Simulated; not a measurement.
# Gd4Rb2Cu2Se8, r2SCAN +U: a self-consistent calculation at fixed positions

Program: an electronic-structure code (development build), plane waves with its own PAW datasets. The cell is a known structure type with other elements put in, then strained and with its atoms displaced. It was generated, and needn't be a real material.

## Input

Lengths are in Å, energies in eV and positions fractional. Keys for the starting density, mixing and convergence are left out.

```yaml
crystal:
  lattice:
    - [4.135028, -0.027291, -0.027364]
    - [2.114247, -7.037656, -0.00858]
    - [0.094435, 0.010283, -13.900576]
  symmetry: { detect: false, time_reversal: true }
  atoms:
    - { symbol: Gd, position: [0.3657, 0.248033, 0.933712] }
    - { symbol: Gd, position: [0.580599, 0.745333, 0.43016] }
    - { symbol: Gd, position: [0.655317, 0.750276, 0.06473] }
    - { symbol: Gd, position: [0.335735, 0.27692, 0.58023] }
    - { symbol: Rb, position: [0.124526, 0.785376, 0.728274] }
    - { symbol: Rb, position: [0.872786, 0.200122, 0.249922] }
    - { symbol: Cu, position: [0.830118, 0.355155, 0.754703] }
    - { symbol: Cu, position: [0.185072, 0.660138, 0.256026] }
    - { symbol: Se, position: [0.407664, 0.140224, 0.760531] }
    - { symbol: Se, position: [0.557666, 0.858485, 0.233921] }
    - { symbol: Se, position: [0.273381, 0.493145, 0.396113] }
    - { symbol: Se, position: [0.743848, 0.511498, 0.885974] }
    - { symbol: Se, position: [0.733978, 0.538803, 0.600118] }
    - { symbol: Se, position: [0.294673, 0.457666, 0.108155] }
    - { symbol: Se, position: [0.988121, 0.983552, 0.971209] }
    - { symbol: Se, position: [0.018748, 0.989227, 0.510397] }
kpoints:
  mp_grid: { grid: [5, 3, 2], shift: [0.0, 0.0, 0.0] }
magnetization:
  spin_polarized: false
scf:
  occupations: { method: fermi_dirac }
hamiltonian:
  pseudopotentials: { kind: paw }
  xc: r2scan
  hubbard:
    projectors: atomic
    sites:
      - { species: Cu, l: d, u_eff: 1.25 }
      - { species: Gd, l: f, u_eff: 4.77 }
basis:
  ecutwfc: 500
```

## Result

- Free energy: -101015.4646 eV per cell, -6313.4665 eV per atom (its zero depends on the PAW datasets)
- Energy extrapolated to zero smearing: -101015.2642 eV per cell
- Valence electrons: 256
- k-points at the start of the run: 16
- Spin: not polarised

Electrons near each atom are the smooth valence density's integral over a sphere (radii in Å: Gd 1.40, Rb 1.40, Cu 1.40, Se 1.40). The spheres may overlap, only waves up to 11 Å⁻¹ are summed, and the values aren't ionic charges.

| Atom | Electrons |
|---|---|
| Gd 1 | 15.98 |
| Gd 2 | 15.98 |
| Gd 3 | 15.93 |
| Gd 4 | 15.93 |
| Rb 5 | 7.51 |
| Rb 6 | 7.50 |
| Cu 7 | 18.83 |
| Cu 8 | 18.67 |
| Se 9 | 15.30 |
| Se 10 | 15.33 |
| Se 11 | 15.26 |
| Se 12 | 15.30 |
| Se 13 | 15.25 |
| Se 14 | 15.13 |
| Se 15 | 15.16 |
| Se 16 | 15.13 |

Eigenvalues of the Hubbard occupation matrices (for one spin):

- Gd 1 4f: 0.00 0.01 0.01 0.83 0.97 0.99 1.00
- Gd 2 4f: 0.00 0.01 0.01 0.83 0.98 0.99 1.00
- Gd 3 4f: 0.00 0.01 0.01 0.82 0.99 1.00 1.00
- Gd 4 4f: 0.00 0.00 0.01 0.84 0.98 0.99 1.00
- Cu 7 3d: 0.97 0.97 0.98 0.99 0.99
- Cu 8 3d: 0.96 0.98 0.98 0.99 0.99

Long-wave Fourier components of the smooth valence density, as the integral over the cell of the density times exp(-iG·r), in electrons:

| h k l | d, Å | Re | Im |
|---|---|---|---|
| 0 0 1 | 13.900 | 0.87 | 5.14 |
| 0 1 0 | 7.024 | -29.5 | 4.14 |
| 0 0 2 | 6.950 | 2.64 | 2.05 |
| 0 1 -1 | 6.273 | -52.7 | -6.67 |
| 0 1 1 | 6.265 | 62.9 | -5.71 |
| 0 1 -2 | 4.944 | 9.82 | 2.06 |
| 0 1 2 | 4.936 | 13.5 | 4.96 |
| 0 0 3 | 4.633 | -4.87 | 9.89 |
| 1 1 0 | 3.981 | -9.27 | -3.75 |
| 1 0 0 | 3.952 | -15.6 | -6.81 |
| 0 1 -3 | 3.870 | -6.84 | -5.56 |
| 0 1 3 | 3.865 | 4.53 | 12.9 |
| 1 1 1 | 3.839 | 20.9 | 0.37 |
| 1 0 1 | 3.815 | -26.3 | 17.5 |

This state isn't known to be the ground state. Spin polarisation was switched off, and a magnetic state may lie much lower.
